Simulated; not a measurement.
# Ag2ErSn, PBE: a self-consistent calculation at fixed positions

Program: an electronic-structure code (development build), plane waves with its own PAW datasets. The cell is a known structure type with other elements put in, then strained and with its atoms displaced. It was generated, and needn't be a real material.

## Input

Lengths are in Å, energies in eV and positions fractional. Keys for the starting density, mixing and convergence are left out.

```yaml
crystal:
  lattice:
    - [0.153388, 3.519942, 3.360863]
    - [3.665181, 0.102522, 3.411729]
    - [3.608103, 3.513731, 0.159599]
  atoms:
    - { symbol: Ag, position: [0.336697, 0.250386, 0.162443] }
    - { symbol: Ag, position: [0.725341, 0.719146, 0.771186] }
    - { symbol: Er, position: [0.004669, 0.038438, 0.933443] }
    - { symbol: Sn, position: [0.436791, 0.58188, 0.470279] }
kpoints:
  mp_grid: { grid: [5, 5, 5], shift: [0.0, 0.5, 0.0] }
magnetization:
  spin_polarized: false
scf:
  occupations: { method: fermi_dirac }
  lower_state_search: "off"
hamiltonian:
  pseudopotentials: { kind: paw }
  xc: pbe
basis:
  ecutwfc: 420
```

## Result

- Free energy: -33292.0385 eV per cell, -8323.0096 eV per atom (its zero depends on the PAW datasets)
- Energy extrapolated to zero smearing: -33291.7500 eV per cell
- Valence electrons: 74
- k-points at the start of the run: 63
- Spin: not polarised

Electrons near each atom are the smooth valence density's integral over a sphere (radii in Å: Ag 1.40, Er 1.40, Sn 1.40). The spheres may overlap, only waves up to 11 Å⁻¹ are summed, and the values aren't ionic charges.

| Atom | Electrons |
|---|---|
| Ag 1 | 18.27 |
| Ag 2 | 18.23 |
| Er 3 | 20.16 |
| Sn 4 | 12.37 |

Long-wave Fourier components of the smooth valence density, as its integral over the cell times exp(-iG·r), in electrons:

| h k l | d, Å | Re | Im |
|---|---|---|---|
| 1 1 1 | 4.131 | 10.0 | 2.16 |
| 0 1 0 | 3.971 | 4.82 | 0.59 |
| 1 0 0 | 3.896 | -2.27 | -2.35 |
| 0 0 1 | 3.879 | 15.2 | 7.03 |
| 0 1 1 | 3.554 | -1.40 | -8.37 |
| 1 0 1 | 3.463 | -5.42 | 10.7 |
| 1 1 0 | 3.301 | -0.54 | -2.76 |
| 1 1 2 | 2.513 | 37.5 | 15.2 |
| 1 2 1 | 2.495 | 39.5 | 0.22 |
| 1 -1 0 | 2.449 | 35.9 | 1.98 |
| 2 1 1 | 2.427 | 36.9 | 2.79 |
| 0 1 -1 | 2.353 | 32.7 | -13.6 |
| 1 0 -1 | 2.349 | 31.4 | -10.0 |
| 1 2 2 | 2.184 | 7.48 | 6.13 |

This state isn't known to be the ground state.
